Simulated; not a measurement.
# Cd2Tm, a composed functional: a self-consistent calculation at fixed positions

Program: an electronic-structure code (development build), plane waves with its own PAW datasets. The cell is a known structure type with other elements put in, then strained and with its atoms displaced. It was generated, and needn't be a real material.

## Input

Lengths are in Å, energies in eV and positions fractional. Keys for the starting density, mixing and convergence are left out.

```yaml
crystal:
  lattice:
    - [4.240046, 0.012114, -0.007483]
    - [-2.109532, 3.676086, -0.007435]
    - [-0.008047, -0.013877, 4.579405]
  atoms:
    - { symbol: Cd, position: [0.327996, 0.605836, 0.57333] }
    - { symbol: Cd, position: [0.673138, 0.319452, 0.467081] }
    - { symbol: Tm, position: [0.08217, 0.100872, 0.948889] }
kpoints:
  mp_grid: { grid: [5, 5, 4], shift: [0.5, 0.5, 0.5] }
magnetization:
  spin_polarized: false
scf:
  occupations: { method: fermi_dirac }
  lower_state_search: "off"
hamiltonian:
  pseudopotentials: { kind: paw }
  xc:
    exchange: { pbe: { weight: 1.0, kappa: 0.625, mu: 0.1556 } }
    correlation: lda
basis:
  ecutwfc: 420
```

## Result

- Free energy: -29410.3009 eV per cell, -9803.4336 eV per atom (its zero depends on the PAW datasets)
- Energy extrapolated to zero smearing: -29410.1102 eV per cell
- Valence electrons: 63
- k-points at the start of the run: 50
- Spin: not polarised

Electrons near each atom are the smooth valence density's integral over a sphere (radii in Å: Cd 1.40, Tm 1.40). The spheres may overlap, only waves up to 11 Å⁻¹ are summed, and the values aren't ionic charges.

| Atom | Electrons |
|---|---|
| Cd 1 | 19.29 |
| Cd 2 | 19.19 |
| Tm 3 | 20.93 |

Long-wave Fourier components of the smooth valence density, as its integral over the cell times exp(-iG·r), in electrons:

| h k l | d, Å | Re | Im |
|---|---|---|---|
| 0 0 1 | 4.579 | -13.1 | 10.0 |
| 1 0 0 | 3.683 | 1.03 | -8.62 |
| 0 1 0 | 3.682 | -4.29 | -14.8 |
| 1 -1 0 | 3.665 | 5.56 | 4.93 |
| 1 0 -1 | 2.879 | 14.2 | -11.0 |
| 0 1 -1 | 2.878 | 29.5 | -4.73 |
| 1 0 1 | 2.862 | 33.9 | -5.46 |
| 1 -1 -1 | 2.862 | 32.6 | -5.06 |
| 1 -1 1 | 2.862 | 15.8 | 5.80 |
| 0 1 1 | 2.861 | 23.1 | -3.77 |
| 0 0 2 | 2.290 | 26.8 | 3.71 |
| 1 1 0 | 2.130 | 24.0 | -6.91 |
| 2 -1 0 | 2.120 | 30.5 | -9.51 |
| 1 -2 0 | 2.119 | 26.0 | -0.19 |

This state isn't known to be the ground state.
